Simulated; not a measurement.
# O6Ba2YRu, HSE06: a self-consistent calculation at fixed positions

Program: an electronic-structure code (development build), plane waves with its own PAW datasets. The cell matches entry 1529601 of the Crystallography Open Database, at 0.985 times its volume per atom.

## Input

Lengths are in Å, energies in eV and positions fractional. Keys for the starting density, mixing and convergence are left out.

```yaml
crystal:
  lattice:
    - [0.0, 4.147815, 4.147815]
    - [4.147815, 0.0, 4.147815]
    - [4.147815, 4.147815, 0.0]
  atoms:
    - { symbol: O, position: [0.7343, 0.2657, 0.2657] }
    - { symbol: O, position: [0.2657, 0.7343, 0.2657] }
    - { symbol: O, position: [0.2657, 0.7343, 0.7343] }
    - { symbol: O, position: [0.7343, 0.2657, 0.7343] }
    - { symbol: O, position: [0.2657, 0.2657, 0.7343] }
    - { symbol: O, position: [0.7343, 0.7343, 0.2657] }
    - { symbol: Ba, position: [0.25, 0.25, 0.25] }
    - { symbol: Ba, position: [0.75, 0.75, 0.75] }
    - { symbol: "Y", position: [0.0, 0.0, 0.0] }
    - { symbol: Ru, position: [0.5, 0.5, 0.5] }
kpoints:
  mp_grid: { grid: [2, 2, 2], shift: [0, 0, 0] }
magnetization:
  spin_polarized: false
scf:
  occupations: { method: fermi_dirac, width: 0.0365 }
hamiltonian:
  pseudopotentials: { kind: paw }
  xc: hse06
basis:
  ecutwfc: 420
```

## Result

The hybrid ran on the mesh above. Its free energy and density were then corrected to a 4×4×4 mesh, by adding the change that a PBE run showed between the two meshes.

- Free energy: -25051.8793 eV per cell, -2505.1879 eV per atom (its zero depends on the PAW datasets)
- Valence electrons: 83
- k-points at the start of the run: 3
- Spin: not polarised

Electrons near each atom are the smooth valence density's integral over a sphere (radii in Å: O 0.95, Ba 1.40, Y 1.40, Ru 1.40). The spheres may overlap, only waves up to 11 Å⁻¹ are summed, and the values aren't ionic charges.

| Atom | Electrons |
|---|---|
| O 1 | 5.73 |
| O 2 | 5.73 |
| O 3 | 5.73 |
| O 4 | 5.73 |
| O 5 | 5.73 |
| O 6 | 5.73 |
| Ba 7 | 7.36 |
| Ba 8 | 7.36 |
| Y 9 | 9.24 |
| Ru 10 | 15.99 |

Long-wave Fourier components of the smooth valence density, as its integral over the cell times exp(-iG·r), in electrons:

| h k l | d, Å | Re | Im |
|---|---|---|---|
| 0 0 1 | 4.790 | -8.02 | 0.00 |
| 0 1 0 | 4.790 | -8.02 | 0.00 |
| 1 0 0 | 4.790 | -8.02 | 0.00 |
| 1 1 1 | 4.790 | -8.02 | 0.00 |
| 0 1 1 | 4.148 | 18.7 | 0.00 |
| 1 0 1 | 4.148 | 18.7 | 0.00 |
| 1 1 0 | 4.148 | 18.7 | 0.00 |
| 0 1 -1 | 2.933 | 12.3 | 0.00 |
| 1 0 -1 | 2.933 | 12.3 | 0.00 |
| 1 1 2 | 2.933 | 12.3 | 0.00 |
| 1 2 1 | 2.933 | 12.3 | 0.00 |
| 1 -1 0 | 2.933 | 12.3 | 0.00 |
| 2 1 1 | 2.933 | 12.3 | 0.00 |
| 0 1 2 | 2.501 | -2.84 | 0.00 |

This state isn't known to be the ground state.
